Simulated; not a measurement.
# CH3, a composed functional: a self-consistent calculation at fixed positions

Program: an electronic-structure code (development build), plane waves with its own PAW datasets. The system is an isolated atom, molecule or cluster in a periodic box.

## Input

Lengths are in Å, energies in eV and positions fractional. Keys for the starting density, mixing and convergence are left out.

```yaml
crystal:
  lattice:
    - [9.672818, 0.0, 0.0]
    - [0.0, 9.340491, 0.0]
    - [0.0, 0.0, 9.169944]
  atoms:
    - { symbol: C, position: [0.503239578, 0.547238822, 0.50138227], spin: 1.0 }
    - { symbol: H, position: [0.409893238, 0.546749344, 0.433169729], spin: 0.0 }
    - { symbol: H, position: [0.504027608, 0.450031676, 0.568331326], spin: 0.0 }
    - { symbol: H, position: [0.590106762, 0.549968324, 0.431668674], spin: 0.0 }
kpoints:
  mp_grid: { grid: [1, 1, 1], shift: [0, 0, 0] }
magnetization:
  spin_polarized: true
scf:
  occupations: { method: gaussian, width: 0.0847 }
hamiltonian:
  pseudopotentials: { kind: paw }
  xc:
    exchange: hjs_pbesol
    correlation: pbesol
    exx: { coeff: 0.18, omega: 0.245 }
basis:
  ecutwfc: 420
```

## Result

- Free energy: -293.0756 eV per cell, -73.2689 eV per atom (its zero depends on the PAW datasets)
- Valence electrons: 7
- k-points at the start of the run: 1
- Spin: collinear
- Total spin moment of the cell: about 1.0 μB

Electrons near each atom are the smooth valence density's integral over a sphere (radii in Å: C 1.06, H 0.66). The spheres may overlap, only waves up to 11 Å⁻¹ are summed, and the values aren't ionic charges. The spin moments are the program's own, from other spheres that don't overlap.

| Atom | Electrons | Spin moment, μB |
|---|---|---|
| C 1 | 4.20 | 0.17 |
| H 2 | 0.86 | 0.00 |
| H 3 | 0.86 | 0.00 |
| H 4 | 0.91 | 0.00 |

Long-wave Fourier components of the smooth valence density, as its integral over the cell times exp(-iG·r), in electrons:

| h k l | d, Å | Re | Im |
|---|---|---|---|
| 1 0 0 | 9.673 | -6.38 | 0.10 |
| 0 1 0 | 9.341 | -6.32 | 1.43 |
| 0 0 1 | 9.170 | -6.38 | -0.31 |
| 1 1 0 | 6.719 | 5.74 | -1.37 |
| 1 -1 0 | 6.719 | 5.78 | 1.19 |
| 1 0 1 | 6.655 | 5.82 | 0.11 |
| 1 0 -1 | 6.655 | 5.83 | -0.30 |
| 0 1 1 | 6.544 | 6.05 | -1.04 |
| 0 1 -1 | 6.544 | 5.47 | -1.61 |
| 1 1 1 | 5.420 | -5.49 | 1.08 |
| 1 1 -1 | 5.420 | -5.00 | 1.45 |
| 1 -1 1 | 5.420 | -5.03 | -1.30 |
| 1 -1 -1 | 5.420 | -5.55 | -0.91 |
| 2 0 0 | 4.836 | 4.83 | -0.17 |

This state isn't known to be the ground state.
